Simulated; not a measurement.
# Ho2Si4Mn4, a composed functional: a self-consistent calculation at fixed positions

Program: an electronic-structure code (development build), plane waves with its own PAW datasets. The cell is a slab in vacuum. It was generated, and needn't be a real material.

## Input

Lengths are in Å, energies in eV and positions fractional. Keys for the starting density, mixing and convergence are left out.

```yaml
crystal:
  lattice:
    - [3.774077, 0.0, 0.0]
    - [1.841103, -5.755747, 0.0]
    - [0.0, 0.0, 23.2110048]
  atoms:
    - { symbol: Ho, position: [0.910058, 0.141045, 0.41543246] }
    - { symbol: Ho, position: [0.712071, 0.408837, 0.57190547] }
    - { symbol: Si, position: [0.201701, 0.495197, 0.48000006] }
    - { symbol: Si, position: [0.012592, 0.761517, 0.6337944] }
    - { symbol: Si, position: [0.618209, 0.767765, 0.3662056] }
    - { symbol: Si, position: [0.450908, 0.057772, 0.5142647] }
    - { symbol: Mn, position: [0.619921, 0.688889, 0.46217248] }
    - { symbol: Mn, position: [0.45875, 0.976409, 0.61606081] }
    - { symbol: Mn, position: [0.192756, 0.572027, 0.38189848] }
    - { symbol: Mn, position: [0.031809, 0.824925, 0.53586535] }
kpoints:
  mp_grid: { grid: [5, 3, 1], shift: [0.0, 0.0, 0.0] }
magnetization:
  spin_polarized: false
scf:
  occupations: { method: fermi_dirac, width: 0.1043 }
  lower_state_search: "off"
hamiltonian:
  pseudopotentials: { kind: paw }
  xc: { exchange: b88, correlation: vwn5 }
efield:
  axis: 3
  dipole_correction: true
basis:
  ecutwfc: 420
```

## Result

- Free energy: -41194.4891 eV per cell, -4119.4489 eV per atom (its zero depends on the PAW datasets)
- Energy extrapolated to zero smearing: -41193.5533 eV per cell
- Valence electrons: 118
- k-points at the start of the run: 8
- Spin: not polarised

Electrons near each atom are the smooth valence density's integral over a sphere (radii in Å: Ho 1.40, Si 1.40, Mn 1.40). The spheres may overlap, only waves up to 11 Å⁻¹ are summed, and the values aren't ionic charges.

| Atom | Electrons |
|---|---|
| Ho 1 | 18.95 |
| Ho 2 | 19.01 |
| Si 3 | 4.06 |
| Si 4 | 3.59 |
| Si 5 | 3.69 |
| Si 6 | 3.74 |
| Mn 7 | 15.10 |
| Mn 8 | 14.62 |
| Mn 9 | 14.79 |
| Mn 10 | 14.96 |

Long-wave Fourier components of the smooth valence density, as the integral over the cell of the density times exp(-iG·r), in electrons:

| h k l | d, Å | Re | Im |
|---|---|---|---|
| 0 0 1 | 23.211 | -101 | -1.92 |
| 0 0 2 | 11.605 | 57.7 | 2.40 |
| 0 0 3 | 7.737 | -9.65 | -0.87 |
| 0 0 4 | 5.803 | -24.2 | -2.12 |
| 0 1 0 | 5.756 | -1.20 | 13.3 |
| 0 1 1 | 5.587 | 1.77 | -3.89 |
| 0 1 -1 | 5.587 | 1.46 | -19.0 |
| 0 1 2 | 5.156 | -2.52 | -1.23 |
| 0 1 -2 | 5.156 | -2.54 | 17.0 |
| 0 0 5 | 4.642 | 35.7 | 5.25 |
| 0 1 3 | 4.618 | 2.71 | -3.80 |
| 0 1 -3 | 4.618 | 3.61 | -9.65 |
| 0 1 4 | 4.086 | -2.11 | 17.4 |
| 0 1 -4 | 4.086 | -3.47 | 2.65 |

This state isn't known to be the ground state. Spin polarisation was switched off, and a magnetic state may lie much lower.
